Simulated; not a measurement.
# Pb4As2O6Cl4, PBE: a self-consistent calculation at fixed positions

Program: an electronic-structure code (development build), plane waves with its own PAW datasets. The cell is disordered. It was generated, and needn't be a real material.

## Input

Lengths are in Å, energies in eV and positions fractional. Keys for the starting density, mixing and convergence are left out.

```yaml
crystal:
  lattice:
    - [6.535819, 1.216713, 1.164851]
    - [2.070136, 7.46447, -0.978675]
    - [-0.185675, -1.528378, 7.702428]
  atoms:
    - { symbol: Pb, position: [0.285593, 0.266604, 0.91086] }
    - { symbol: Pb, position: [0.862583, 0.547908, 0.345471] }
    - { symbol: Pb, position: [0.721029, 0.404865, 0.949399] }
    - { symbol: Pb, position: [0.468416, 0.436842, 0.607871] }
    - { symbol: As, position: [0.873572, 0.746813, 0.959152] }
    - { symbol: As, position: [0.804252, 0.959278, 0.695712] }
    - { symbol: O, position: [0.82535, 0.116459, 0.110805] }
    - { symbol: O, position: [0.470453, 0.364883, 0.234023] }
    - { symbol: O, position: [0.679047, 0.951801, 0.316865] }
    - { symbol: O, position: [0.178726, 0.671595, 0.455042] }
    - { symbol: O, position: [0.266792, 0.007099, 0.560182] }
    - { symbol: O, position: [0.633545, 0.720398, 0.724827] }
    - { symbol: Cl, position: [0.217197, 0.690611, 0.149652] }
    - { symbol: Cl, position: [0.947035, 0.080448, 0.414613] }
    - { symbol: Cl, position: [0.284008, 0.00449, 0.12721] }
    - { symbol: Cl, position: [0.046962, 0.374794, 0.62359] }
kpoints:
  mp_grid: { grid: [3, 3, 3], shift: [0.5, 0.5, 0.5] }
magnetization:
  spin_polarized: false
scf:
  occupations: { method: fermi_dirac }
  lower_state_search: "off"
hamiltonian:
  pseudopotentials: { kind: paw }
  xc: pbe
basis:
  ecutwfc: 420
```

## Result

- Free energy: -65038.6125 eV per cell, -4064.9133 eV per atom (its zero depends on the PAW datasets)
- Energy extrapolated to zero smearing: -65038.4088 eV per cell
- Valence electrons: 150
- k-points at the start of the run: 14
- Spin: not polarised

Electrons near each atom are the smooth valence density's integral over a sphere (radii in Å: Pb 1.40, As 1.40, O 0.95, Cl 1.28). The spheres may overlap, only waves up to 11 Å⁻¹ are summed, and the values aren't ionic charges.

| Atom | Electrons |
|---|---|
| Pb 1 | 11.79 |
| Pb 2 | 11.70 |
| Pb 3 | 11.82 |
| Pb 4 | 11.72 |
| As 5 | 13.36 |
| As 6 | 13.40 |
| O 7 | 5.22 |
| O 8 | 5.24 |
| O 9 | 5.22 |
| O 10 | 5.27 |
| O 11 | 5.21 |
| O 12 | 5.32 |
| Cl 13 | 6.07 |
| Cl 14 | 5.97 |
| Cl 15 | 6.05 |
| Cl 16 | 6.12 |

Long-wave Fourier components of the smooth valence density, as its integral over the cell times exp(-iG·r), in electrons:

| h k l | d, Å | Re | Im |
|---|---|---|---|
| 0 0 1 | 7.164 | 3.31 | 7.42 |
| 0 1 0 | 6.543 | -7.54 | -0.38 |
| 0 1 -1 | 6.215 | -4.53 | -4.18 |
| 1 1 0 | 6.014 | -4.11 | 17.2 |
| 1 0 0 | 5.923 | 8.83 | 19.4 |
| 1 0 1 | 5.349 | -5.93 | 0.58 |
| 1 1 -1 | 4.810 | -3.04 | 7.97 |
| 1 1 1 | 4.426 | -11.7 | -6.04 |
| 0 1 1 | 4.090 | 1.01 | -2.23 |
| 1 0 -1 | 4.048 | 6.55 | 11.0 |
| 1 -1 1 | 3.905 | -4.65 | 7.74 |
| 0 1 -2 | 3.852 | -6.46 | 8.84 |
| 1 2 -1 | 3.724 | 2.01 | 7.18 |
| 1 2 0 | 3.689 | -10.2 | -3.36 |

This state isn't known to be the ground state.
